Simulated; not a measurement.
# Y3SiMn3Ga2, a composed functional: a self-consistent calculation at fixed positions

Program: an electronic-structure code (development build), plane waves with its own PAW datasets. The cell is a known structure type with other elements put in, then strained and with its atoms displaced. It was generated, and needn't be a real material.

## Input

Lengths are in Å, energies in eV and positions fractional. Keys for the starting density, mixing and convergence are left out.

```yaml
crystal:
  lattice:
    - [3.456801, 5.982166, -0.011165]
    - [-3.467159, 5.988146, -0.002782]
    - [-0.005108, -0.004907, 4.224758]
  atoms:
    - { symbol: "Y", position: [0.569409, 0.446695, 0.533743] }
    - { symbol: "Y", position: [0.467509, 0.981132, 0.512038] }
    - { symbol: "Y", position: [0.034353, 0.537473, 0.550274] }
    - { symbol: Si, position: [0.003632, 0.971844, 0.42359] }
    - { symbol: Mn, position: [0.249657, 0.767926, 0.022364] }
    - { symbol: Mn, position: [0.748599, 0.027376, 0.013259] }
    - { symbol: Mn, position: [0.006934, 0.212352, 0.027952] }
    - { symbol: Ga, position: [0.354781, 0.298811, 0.036022] }
    - { symbol: Ga, position: [0.654944, 0.683374, 0.973801] }
kpoints:
  mp_grid: { grid: [3, 3, 4], shift: [0.0, 0.0, 0.0] }
magnetization:
  spin_polarized: false
scf:
  occupations: { method: fermi_dirac }
  lower_state_search: "off"
hamiltonian:
  pseudopotentials: { kind: paw }
  xc: { exchange: r2scan, correlation: pbe }
basis:
  ecutwfc: 500
```

## Result

- Free energy: -31504.4033 eV per cell, -3500.4893 eV per atom (its zero depends on the PAW datasets)
- Energy extrapolated to zero smearing: -31504.1858 eV per cell
- Valence electrons: 108
- k-points at the start of the run: 19
- Spin: not polarised

Electrons near each atom are the smooth valence density's integral over a sphere (radii in Å: Y 1.40, Si 1.40, Mn 1.40, Ga 1.40). The spheres may overlap, only waves up to 11 Å⁻¹ are summed, and the values aren't ionic charges.

| Atom | Electrons |
|---|---|
| Y 1 | 8.90 |
| Y 2 | 8.97 |
| Y 3 | 8.83 |
| Si 4 | 3.50 |
| Mn 5 | 14.40 |
| Mn 6 | 14.47 |
| Mn 7 | 14.32 |
| Ga 8 | 12.37 |
| Ga 9 | 12.34 |

Long-wave Fourier components of the smooth valence density, as its integral over the cell times exp(-iG·r), in electrons:

| h k l | d, Å | Re | Im |
|---|---|---|---|
| 0 1 0 | 5.998 | 4.55 | -1.76 |
| 1 0 0 | 5.989 | -5.42 | -0.17 |
| 1 1 0 | 5.985 | 0.80 | -1.14 |
| 0 0 1 | 4.225 | 34.6 | -2.32 |
| 1 -1 0 | 3.462 | 2.49 | 13.8 |
| 1 2 0 | 3.460 | 9.83 | 11.2 |
| 1 0 -1 | 3.458 | 7.91 | 2.11 |
| 0 1 1 | 3.455 | 7.89 | -7.22 |
| 1 1 -1 | 3.455 | 6.57 | 1.78 |
| 2 1 0 | 3.454 | 5.78 | -10.6 |
| 0 1 -1 | 3.452 | 16.0 | 2.72 |
| 1 1 1 | 3.448 | 9.77 | -4.93 |
| 1 0 1 | 3.447 | 0.09 | -2.08 |
| 0 2 0 | 2.999 | -8.41 | -5.03 |

This state isn't known to be the ground state.
